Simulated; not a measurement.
# O12Re2Bi2Ba4, PBE: a self-consistent calculation at fixed positions

Program: an electronic-structure code (development build), plane waves with its own PAW datasets. The cell is a slab in vacuum. It was generated, and needn't be a real material.

## Input

Lengths are in Å, energies in eV and positions fractional. Keys for the starting density, mixing and convergence are left out.

```yaml
crystal:
  lattice:
    - [6.073537, 0.0, 0.0]
    - [3.191804, -5.061226, 0.0]
    - [0.0, 0.0, 24.94334448]
  atoms:
    - { symbol: O, position: [0.269836, 0.818734, 0.33728476] }
    - { symbol: O, position: [0.596491, 0.120779, 0.52052773] }
    - { symbol: O, position: [0.778352, 0.29066, 0.33885227] }
    - { symbol: O, position: [0.124316, 0.619459, 0.5229485] }
    - { symbol: O, position: [0.954801, 0.46436, 0.43319463] }
    - { symbol: O, position: [0.249044, 0.790381, 0.62144594] }
    - { symbol: O, position: [0.433989, 0.979331, 0.42811999] }
    - { symbol: O, position: [0.741059, 0.294221, 0.61315715] }
    - { symbol: O, position: [0.43759, 0.459272, 0.43303495] }
    - { symbol: O, position: [0.751767, 0.804273, 0.61830664] }
    - { symbol: O, position: [0.777739, 0.81533, 0.33736032] }
    - { symbol: O, position: [0.08541, 0.147002, 0.52563088] }
    - { symbol: Re, position: [0.271345, 0.324757, 0.47807513] }
    - { symbol: Re, position: [0.560158, 0.632406, 0.66375241] }
    - { symbol: Bi, position: [0.632543, 0.597862, 0.38638379] }
    - { symbol: Bi, position: [0.927114, 0.970043, 0.57459661] }
    - { symbol: Ba, position: [0.292823, 0.260814, 0.33624759] }
    - { symbol: Ba, position: [0.60089, 0.625637, 0.52193485] }
    - { symbol: Ba, position: [0.942111, 0.974584, 0.43139616] }
    - { symbol: Ba, position: [0.255904, 0.297258, 0.61591296] }
kpoints:
  mp_grid: { grid: [4, 4, 1], shift: [0.5, 0.0, 0.0] }
magnetization:
  spin_polarized: false
scf:
  occupations: { method: fermi_dirac }
hamiltonian:
  pseudopotentials: { kind: paw }
  xc: pbe
basis:
  ecutwfc: 420
efield:
  axis: 3
  dipole_correction: true
```

## Result

- Free energy: -77130.8907 eV per cell, -3856.5445 eV per atom (its zero depends on the PAW datasets)
- Energy extrapolated to zero smearing: -77130.5726 eV per cell
- Valence electrons: 172
- k-points at the start of the run: 8
- Spin: not polarised

Electrons near each atom are the smooth valence density's integral over a sphere (radii in Å: O 0.95, Re 1.40, Bi 1.40, Ba 1.40). The spheres may overlap, only waves up to 11 Å⁻¹ are summed, and the values aren't ionic charges.

| Atom | Electrons |
|---|---|
| O 1 | 5.46 |
| O 2 | 5.72 |
| O 3 | 5.59 |
| O 4 | 5.78 |
| O 5 | 5.76 |
| O 6 | 5.75 |
| O 7 | 5.64 |
| O 8 | 5.75 |
| O 9 | 5.74 |
| O 10 | 5.61 |
| O 11 | 5.45 |
| O 12 | 5.66 |
| Re 13 | 14.15 |
| Re 14 | 13.52 |
| Bi 15 | 13.23 |
| Bi 16 | 13.46 |
| Ba 17 | 7.34 |
| Ba 18 | 7.40 |
| Ba 19 | 7.40 |
| Ba 20 | 7.37 |

Long-wave Fourier components of the smooth valence density, as its integral over the cell times exp(-iG·r), in electrons:

| h k l | d, Å | Re | Im |
|---|---|---|---|
| 0 0 1 | 24.943 | -134 | -5.14 |
| 0 0 2 | 12.472 | 51.3 | 4.07 |
| 0 0 3 | 8.314 | 17.0 | 2.02 |
| 0 0 4 | 6.236 | -33.6 | -5.39 |
| 1 1 0 | 5.278 | 4.48 | -7.60 |
| 1 1 1 | 5.164 | -2.24 | 9.16 |
| 1 1 -1 | 5.164 | -1.16 | -8.02 |
| 1 0 0 | 5.137 | -10.9 | 4.66 |
| 0 1 0 | 5.061 | -8.60 | 3.98 |
| 1 0 1 | 5.032 | 2.12 | -0.74 |
| 1 0 -1 | 5.032 | 6.58 | -0.83 |
| 0 0 5 | 4.989 | 10.4 | 0.55 |
| 0 1 1 | 4.960 | -1.61 | 3.16 |
| 0 1 -1 | 4.960 | 11.9 | -0.51 |

This state isn't known to be the ground state.
